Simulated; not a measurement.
# HZnLi, a composed functional: a self-consistent calculation at fixed positions

Program: an electronic-structure code (development build), plane waves with its own PAW datasets. The cell is a known structure type with other elements put in, then strained and with its atoms displaced. It was generated, and needn't be a real material.

## Input

Lengths are in Å, energies in eV and positions fractional. Keys for the starting density, mixing and convergence are left out.

```yaml
crystal:
  lattice:
    - [0.004078, 2.411276, 2.428741]
    - [2.426143, 0.019265, 2.413554]
    - [2.464881, 2.434826, -0.019473]
  atoms:
    - { symbol: H, position: [0.012187, 0.99613, 0.998391] }
    - { symbol: Zn, position: [0.76568, 0.742976, 0.735521] }
    - { symbol: Li, position: [0.278241, 0.22279, 0.236664] }
kpoints:
  mp_grid: { grid: [6, 6, 6], shift: [0.0, 0.5, 0.5] }
magnetization:
  spin_polarized: false
scf:
  occupations: { method: fermi_dirac, width: 0.011 }
  lower_state_search: "off"
hamiltonian:
  pseudopotentials: { kind: paw }
  xc:
    exchange: { pbe: { weight: 1.0, kappa: 0.461, mu: 0.2251 } }
    correlation: pbe
basis:
  ecutwfc: 420
```

## Result

- Free energy: -3532.9476 eV per cell, -1177.6492 eV per atom (its zero depends on the PAW datasets)
- Energy extrapolated to zero smearing: -3532.9474 eV per cell
- Valence electrons: 16
- k-points at the start of the run: 108
- Spin: not polarised

Electrons near each atom are the smooth valence density's integral over a sphere (radii in Å: H 0.66, Zn 1.40, Li 1.40). The spheres may overlap, only waves up to 11 Å⁻¹ are summed, and the values aren't ionic charges.

| Atom | Electrons |
|---|---|
| H 1 | 0.60 |
| Zn 2 | 11.30 |
| Li 3 | 3.29 |

Long-wave Fourier components of the smooth valence density, as its integral over the cell times exp(-iG·r), in electrons:

| h k l | d, Å | Re | Im |
|---|---|---|---|
| 0 0 1 | 2.836 | 0.02 | 6.33 |
| 1 1 1 | 2.806 | 0.76 | -6.34 |
| 1 0 0 | 2.800 | 1.08 | 6.25 |
| 0 1 0 | 2.777 | 0.55 | 6.30 |
| 0 1 1 | 2.443 | -8.38 | -1.40 |
| 1 1 0 | 2.431 | -8.46 | 0.38 |
| 1 0 1 | 2.413 | -8.42 | 0.17 |
| 1 0 -1 | 1.736 | 7.14 | -1.43 |
| 1 1 2 | 1.732 | 7.21 | 0.92 |
| 0 1 -1 | 1.714 | 7.18 | -0.14 |
| 2 1 1 | 1.711 | 7.16 | -0.51 |
| 1 2 1 | 1.711 | 7.13 | 0.77 |
| 1 -1 0 | 1.702 | 7.01 | -1.27 |
| 0 1 2 | 1.484 | 0.87 | -3.49 |

This state isn't known to be the ground state.
